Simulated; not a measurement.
# K2SnCl6, a composed functional: a self-consistent calculation at fixed positions

Program: an electronic-structure code (development build), plane waves with its own PAW datasets. The cell matches entry 1010077 of the Crystallography Open Database, at 1.029 times its volume per atom.

## Input

Lengths are in Å, energies in eV and positions fractional. Keys for the starting density, mixing and convergence are left out.

```yaml
crystal:
  lattice:
    - [0.0, 5.027634, 5.027634]
    - [5.027634, 0.0, 5.027634]
    - [5.027634, 5.027634, 0.0]
  atoms:
    - { symbol: K, position: [0.25, 0.25, 0.25] }
    - { symbol: K, position: [0.75, 0.75, 0.75] }
    - { symbol: Sn, position: [0.0, 0.0, 0.0] }
    - { symbol: Cl, position: [0.755, 0.245, 0.245] }
    - { symbol: Cl, position: [0.245, 0.755, 0.245] }
    - { symbol: Cl, position: [0.245, 0.755, 0.755] }
    - { symbol: Cl, position: [0.755, 0.245, 0.755] }
    - { symbol: Cl, position: [0.245, 0.245, 0.755] }
    - { symbol: Cl, position: [0.755, 0.755, 0.245] }
kpoints:
  mp_grid: { grid: [2, 2, 2], shift: [0, 0, 0] }
magnetization:
  spin_polarized: false
scf:
  occupations: { method: fermi_dirac, width: 0.03 }
hamiltonian:
  pseudopotentials: { kind: paw }
  xc:
    exchange: hjs_pbesol
    correlation: pbesol
    exx: { coeff: 0.324, omega: 0.273 }
basis:
  ecutwfc: 420
```

## Result

The hybrid ran on the mesh above. Its free energy and density were then corrected to a 3×3×3 mesh, by adding the change that a PBEsol run showed between the two meshes.

- Free energy: -15458.3500 eV per cell, -1717.5944 eV per atom (its zero depends on the PAW datasets)
- Valence electrons: 74
- k-points at the start of the run: 3
- Spin: not polarised

Electrons near each atom are the smooth valence density's integral over a sphere (radii in Å: K 1.40, Sn 1.40, Cl 1.28). The spheres may overlap, only waves up to 11 Å⁻¹ are summed, and the values aren't ionic charges.

| Atom | Electrons |
|---|---|
| K 1 | 7.77 |
| K 2 | 7.77 |
| Sn 3 | 12.18 |
| Cl 4 | 6.22 |
| Cl 5 | 6.22 |
| Cl 6 | 6.22 |
| Cl 7 | 6.22 |
| Cl 8 | 6.22 |
| Cl 9 | 6.22 |

Long-wave Fourier components of the smooth valence density, as its integral over the cell times exp(-iG·r), in electrons:

| h k l | d, Å | Re | Im |
|---|---|---|---|
| 0 0 1 | 5.805 | 12.7 | 0.00 |
| 0 1 0 | 5.805 | 12.7 | 0.00 |
| 1 0 0 | 5.805 | 12.7 | 0.00 |
| 1 1 1 | 5.805 | 12.7 | 0.00 |
| 0 1 1 | 5.028 | 8.14 | 0.00 |
| 1 0 1 | 5.028 | 8.14 | 0.00 |
| 1 1 0 | 5.028 | 8.14 | 0.00 |
| 1 2 1 | 3.555 | 11.9 | 0.00 |
| 2 1 1 | 3.555 | 11.9 | 0.00 |
| 0 1 -1 | 3.555 | 11.9 | 0.00 |
| 1 0 -1 | 3.555 | 11.9 | 0.00 |
| 1 1 2 | 3.555 | 11.9 | 0.00 |
| 1 -1 0 | 3.555 | 11.9 | 0.00 |
| 1 1 -1 | 3.032 | 7.85 | 0.00 |

This state isn't known to be the ground state.
